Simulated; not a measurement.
# PMn2, r2SCAN: a self-consistent calculation at fixed positions

Program: an electronic-structure code (development build), plane waves with its own PAW datasets. The cell is a known structure type with other elements put in, at an estimated volume. It was generated, and needn't be a real material.

## Input

Lengths are in Å, energies in eV and positions fractional. Keys for the starting density, mixing and convergence are left out.

```yaml
crystal:
  lattice:
    - [0.0, 2.76601344, 2.76601344]
    - [2.76601344, 0.0, 2.76601344]
    - [2.76601344, 2.76601344, 0.0]
  atoms:
    - { symbol: P, position: [0.0, 0.0, 0.0] }
    - { symbol: Mn, position: [0.25, 0.25, 0.25] }
    - { symbol: Mn, position: [0.75, 0.75, 0.75] }
kpoints:
  mp_grid: { grid: [6, 6, 6], shift: [0.0, 0.0, 0.0] }
magnetization:
  spin_polarized: false
scf:
  occupations: { method: fermi_dirac }
  lower_state_search: "off"
hamiltonian:
  pseudopotentials: { kind: paw }
  xc: r2scan
basis:
  ecutwfc: 500
```

## Result

- Free energy: -8566.1954 eV per cell, -2855.3985 eV per atom (its zero depends on the PAW datasets)
- Energy extrapolated to zero smearing: -8566.0836 eV per cell
- Valence electrons: 35
- k-points at the start of the run: 16
- Spin: not polarised

Electrons near each atom are the smooth valence density's integral over a sphere (radii in Å: P 1.39, Mn 1.40). The spheres may overlap, only waves up to 11 Å⁻¹ are summed, and the values aren't ionic charges.

| Atom | Electrons |
|---|---|
| P 1 | 5.14 |
| Mn 2 | 14.71 |
| Mn 3 | 14.71 |

Long-wave Fourier components of the smooth valence density, as the integral over the cell of the density times exp(-iG·r), in electrons:

| h k l | d, Å | Re | Im |
|---|---|---|---|
| 0 0 1 | 3.194 | 2.01 | 0.00 |
| 0 1 0 | 3.194 | 2.01 | 0.00 |
| 1 0 0 | 3.194 | 2.01 | 0.00 |
| 1 1 1 | 3.194 | 2.01 | 0.00 |
| 0 1 1 | 2.766 | -18.3 | 0.00 |
| 1 0 1 | 2.766 | -18.3 | 0.00 |
| 1 1 0 | 2.766 | -18.3 | 0.00 |
| 0 1 -1 | 1.956 | 14.8 | 0.00 |
| 1 0 -1 | 1.956 | 14.8 | 0.00 |
| 1 1 2 | 1.956 | 14.8 | 0.00 |
| 1 2 1 | 1.956 | 14.8 | 0.00 |
| 1 -1 0 | 1.956 | 14.8 | 0.00 |
| 2 1 1 | 1.956 | 14.8 | 0.00 |
| 0 1 2 | 1.668 | -0.20 | 0.00 |

This state isn't known to be the ground state. Spin polarisation was switched off, and a magnetic state may lie much lower.
